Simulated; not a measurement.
# Te4Cu2Ga2, PBE: a self-consistent calculation at fixed positions

Program: an electronic-structure code (development build), plane waves with its own PAW datasets. The cell is a known structure type with other elements put in, at an estimated volume. It was generated, and needn't be a real material.

## Input

Lengths are in Å, energies in eV and positions fractional. Keys for the starting density, mixing and convergence are left out.

```yaml
crystal:
  lattice:
    - [0.0, 5.999619, 0.0]
    - [5.999619, 0.0, 0.0]
    - [2.999809, 2.999809, -5.925326]
  atoms:
    - { symbol: Te, position: [0.375, 0.375, 0.75] }
    - { symbol: Te, position: [0.625, 0.125, 0.25] }
    - { symbol: Te, position: [0.875, 0.875, 0.75] }
    - { symbol: Te, position: [0.125, 0.625, 0.25] }
    - { symbol: Cu, position: [0.0, 0.0, 0.0] }
    - { symbol: Cu, position: [0.75, 0.25, 0.5] }
    - { symbol: Ga, position: [0.5, 0.5, 0.0] }
    - { symbol: Ga, position: [0.25, 0.75, 0.5] }
kpoints:
  mp_grid: { grid: [4, 4, 3], shift: [0.5, 0.5, 0.5] }
magnetization:
  spin_polarized: false
scf:
  occupations: { method: gaussian, width: 0.0428 }
  lower_state_search: "off"
hamiltonian:
  pseudopotentials: { kind: paw }
  xc: pbe
basis:
  ecutwfc: 420
```

## Result

- Free energy: -48738.2292 eV per cell, -6092.2787 eV per atom (its zero depends on the PAW datasets)
- Energy extrapolated to zero smearing: -48738.2292 eV per cell
- Valence electrons: 128
- k-points at the start of the run: 16
- Spin: not polarised

Electrons near each atom are the smooth valence density's integral over a sphere (radii in Å: Te 1.40, Cu 1.40, Ga 1.40). The spheres may overlap, only waves up to 11 Å⁻¹ are summed, and the values aren't ionic charges.

| Atom | Electrons |
|---|---|
| Te 1 | 14.28 |
| Te 2 | 14.28 |
| Te 3 | 14.28 |
| Te 4 | 14.28 |
| Cu 5 | 18.61 |
| Cu 6 | 18.61 |
| Ga 7 | 12.19 |
| Ga 8 | 12.19 |

Long-wave Fourier components of the smooth valence density, as its integral over the cell times exp(-iG·r), in electrons:

| h k l | d, Å | Re | Im |
|---|---|---|---|
| 0 1 0 | 5.353 | 6.04 | -6.05 |
| 0 1 1 | 5.353 | 6.04 | 6.05 |
| 1 0 0 | 5.353 | 6.05 | 6.04 |
| 1 0 1 | 5.353 | 6.05 | -6.04 |
| 1 1 0 | 3.449 | 50.3 | 42.0 |
| 1 1 2 | 3.449 | 50.3 | -42.0 |
| 1 -1 1 | 3.449 | 50.3 | 42.0 |
| 1 -1 -1 | 3.449 | 50.3 | -42.0 |
| 0 1 2 | 3.299 | 5.73 | -5.73 |
| 1 0 2 | 3.299 | 5.73 | 5.73 |
| 0 1 -1 | 3.299 | 5.73 | 5.73 |
| 1 0 -1 | 3.299 | 5.73 | -5.73 |
| 0 2 1 | 3.000 | 9.67 | 0.00 |
| 2 0 1 | 3.000 | 9.67 | 0.00 |

This state isn't known to be the ground state.
